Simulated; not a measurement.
# Ni2LiSn, PBE: a self-consistent calculation at fixed positions

Program: an electronic-structure code (development build), plane waves with its own PAW datasets. The cell matches entry 7222889 of the Crystallography Open Database, at 1.013 times its volume per atom.

## Input

Lengths are in Å, energies in eV and positions fractional. Keys for the starting density, mixing and convergence are left out.

```yaml
crystal:
  lattice:
    - [0.0, 2.994002, 2.994002]
    - [2.994002, 0.0, 2.994002]
    - [2.994002, 2.994002, 0.0]
  atoms:
    - { symbol: Ni, position: [0.25, 0.25, 0.25] }
    - { symbol: Ni, position: [0.75, 0.75, 0.75] }
    - { symbol: Li, position: [0.5, 0.5, 0.5] }
    - { symbol: Sn, position: [0.0, 0.0, 0.0] }
kpoints:
  mp_grid: { grid: [5, 5, 5], shift: [0.0, 0.0, 0.0] }
magnetization:
  spin_polarized: false
scf:
  occupations: { method: fermi_dirac }
  lower_state_search: "off"
hamiltonian:
  pseudopotentials: { kind: paw }
  xc: pbe
basis:
  ecutwfc: 420
```

## Result

- Free energy: -17909.4367 eV per cell, -4477.3592 eV per atom (its zero depends on the PAW datasets)
- Energy extrapolated to zero smearing: -17909.3957 eV per cell
- Valence electrons: 53
- k-points at the start of the run: 10
- Spin: not polarised

Electrons near each atom are the smooth valence density's integral over a sphere (radii in Å: Ni 1.38, Li 1.40, Sn 1.40). The spheres may overlap, only waves up to 11 Å⁻¹ are summed, and the values aren't ionic charges.

| Atom | Electrons |
|---|---|
| Ni 1 | 17.70 |
| Ni 2 | 17.70 |
| Li 3 | 3.23 |
| Sn 4 | 12.63 |

Long-wave Fourier components of the smooth valence density, as its integral over the cell times exp(-iG·r), in electrons:

| h k l | d, Å | Re | Im |
|---|---|---|---|
| 0 0 1 | 3.457 | 7.06 | 0.00 |
| 0 1 0 | 3.457 | 7.06 | 0.00 |
| 1 0 0 | 3.457 | 7.06 | 0.00 |
| 1 1 1 | 3.457 | 7.06 | 0.00 |
| 0 1 1 | 2.994 | -17.2 | 0.00 |
| 1 0 1 | 2.994 | -17.2 | 0.00 |
| 1 1 0 | 2.994 | -17.2 | 0.00 |
| 0 1 -1 | 2.117 | 29.1 | 0.00 |
| 1 0 -1 | 2.117 | 29.1 | 0.00 |
| 1 1 2 | 2.117 | 29.1 | 0.00 |
| 1 -1 0 | 2.117 | 29.1 | 0.00 |
| 1 2 1 | 2.117 | 29.1 | 0.00 |
| 2 1 1 | 2.117 | 29.1 | 0.00 |
| 0 1 2 | 1.806 | 3.08 | 0.00 |

This state isn't known to be the ground state.
